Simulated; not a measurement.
# MnCl2, HSE06: a self-consistent calculation at fixed positions

Program: an electronic-structure code (development build), plane waves with its own PAW datasets. The cell is a known structure type with other elements put in, at an estimated volume. It was generated, and needn't be a real material.

## Input

Lengths are in Å, energies in eV and positions fractional. Keys for the starting density, mixing and convergence are left out.

```yaml
crystal:
  lattice:
    - [0.0, 3.31963326, 0.0]
    - [3.47296286, -1.65981663, 0.0]
    - [0.18527414, 1.65981663, -5.80984534]
  atoms:
    - { symbol: Mn, position: [0.0, 0.0, 0.0], spin: 4.5 }
    - { symbol: Cl, position: [0.5048, 0.7802, 0.7706] }
    - { symbol: Cl, position: [0.4952, 0.2198, 0.2294] }
kpoints:
  mp_grid: { grid: [4, 3, 2], shift: [0, 0, 0] }
magnetization:
  spin_polarized: true
scf:
  occupations: { method: gaussian, width: 0.1347 }
hamiltonian:
  pseudopotentials: { kind: paw }
  xc: hse06
basis:
  ecutwfc: 420
```

## Result

The hybrid ran on the mesh above. Its free energy and density were then corrected to a 6×5×3 mesh, by adding the change that a PBE run showed between the two meshes.

- Free energy: -6062.2572 eV per cell, -2020.7524 eV per atom (its zero depends on the PAW datasets)
- Valence electrons: 29
- k-points at the start of the run: 14
- Spin: collinear
- Total spin moment of the cell: about 5.0 μB

Electrons near each atom are the smooth valence density's integral over a sphere (radii in Å: Mn 1.40, Cl 1.28). The spheres may overlap, only waves up to 11 Å⁻¹ are summed, and the values aren't ionic charges. The spin moments are the program's own, from other spheres that don't overlap.

| Atom | Electrons | Spin moment, μB |
|---|---|---|
| Mn 1 | 14.35 | 4.25 |
| Cl 2 | 6.39 | 0.10 |
| Cl 3 | 6.39 | 0.10 |

Long-wave Fourier components of the smooth valence density, as the integral over the cell of the density times exp(-iG·r), in electrons:

| h k l | d, Å | Re | Im |
|---|---|---|---|
| 0 0 1 | 5.810 | 14.7 | 0.00 |
| 0 1 0 | 3.471 | 12.8 | 0.00 |
| 0 1 1 | 3.023 | 3.60 | 0.00 |
| 0 1 -1 | 2.939 | 17.1 | 0.00 |
| 1 0 1 | 2.910 | 8.97 | 0.00 |
| 1 -1 0 | 2.910 | 8.97 | 0.00 |
| 0 0 2 | 2.905 | 3.70 | 0.00 |
| 1 0 0 | 2.890 | 3.38 | 0.00 |
| 1 -1 1 | 2.890 | 3.38 | 0.00 |
| 1 0 2 | 2.385 | 13.3 | 0.00 |
| 1 -1 -1 | 2.385 | 13.3 | 0.00 |
| 1 0 -1 | 2.354 | 8.27 | 0.00 |
| 1 -1 2 | 2.354 | 8.27 | 0.00 |
| 0 1 2 | 2.264 | 6.53 | 0.00 |

This state isn't known to be the ground state. The atoms' spin moments are those before the correction to the finer mesh.
